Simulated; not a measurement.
# BaTiO3, Hartree-Fock: a self-consistent calculation at fixed positions

Program: an electronic-structure code (development build), plane waves with its own PAW datasets. The cell matches entry 1542140 of the Crystallography Open Database, at 1.055 times its volume per atom.

## Input

Lengths are in Å, energies in eV and positions fractional. Keys for the starting density, mixing and convergence are left out.

```yaml
crystal:
  lattice:
    - [4.068125, 0.0, 0.0]
    - [0.0, 4.068125, 0.0]
    - [0.0, 0.0, 4.068125]
  atoms:
    - { symbol: Ba, position: [0.5, 0.5, 0.5] }
    - { symbol: Ti, position: [0.0, 0.0, 0.0], spin: 1.0 }
    - { symbol: O, position: [0.5, 0.0, 0.0] }
    - { symbol: O, position: [0.0, 0.5, 0.0] }
    - { symbol: O, position: [0.0, 0.0, 0.5] }
kpoints:
  mp_grid: { grid: [3, 3, 3], shift: [0, 0, 0] }
magnetization:
  spin_polarized: true
scf:
  occupations: { method: methfessel_paxton, width: 0.0567 }
hamiltonian:
  pseudopotentials: { kind: paw }
  xc: hf
basis:
  ecutwfc: 420
```

## Result

The hybrid ran on the mesh above. Its free energy and density were then corrected to a 5×5×5 mesh, by adding the change that a PBE run showed between the two meshes.

- Free energy: -10043.8012 eV per cell, -2008.7602 eV per atom (its zero depends on the PAW datasets)
- Valence electrons: 40
- k-points at the start of the run: 4
- Spin: collinear, with every site's spin moment under 0.01 μB

Electrons near each atom are the smooth valence density's integral over a sphere (radii in Å: Ba 1.40, Ti 1.40, O 0.95). The spheres may overlap, only waves up to 11 Å⁻¹ are summed, and the values aren't ionic charges.

| Atom | Electrons |
|---|---|
| Ba 1 | 7.35 |
| Ti 2 | 11.01 |
| O 3 | 5.85 |
| O 4 | 5.85 |
| O 5 | 5.85 |

Long-wave Fourier components of the smooth valence density, as its integral over the cell times exp(-iG·r), in electrons:

| h k l | d, Å | Re | Im |
|---|---|---|---|
| 0 0 1 | 4.068 | 8.36 | 0.00 |
| 0 1 0 | 4.068 | 8.36 | 0.00 |
| 1 0 0 | 4.068 | 8.36 | 0.00 |
| 0 1 1 | 2.877 | 5.20 | 0.00 |
| 0 1 -1 | 2.877 | 5.20 | 0.00 |
| 1 0 1 | 2.877 | 5.20 | 0.00 |
| 1 0 -1 | 2.877 | 5.20 | 0.00 |
| 1 1 0 | 2.877 | 5.20 | 0.00 |
| 1 -1 0 | 2.877 | 5.20 | 0.00 |
| 1 1 1 | 2.349 | -7.73 | 0.00 |
| 1 1 -1 | 2.349 | -7.73 | 0.00 |
| 1 -1 1 | 2.349 | -7.73 | 0.00 |
| 1 -1 -1 | 2.349 | -7.73 | 0.00 |
| 0 0 2 | 2.034 | 15.2 | 0.00 |

This state isn't known to be the ground state. A hybrid can settle in a wrong state on a partly filled d or f shell, so these values are doubtful.
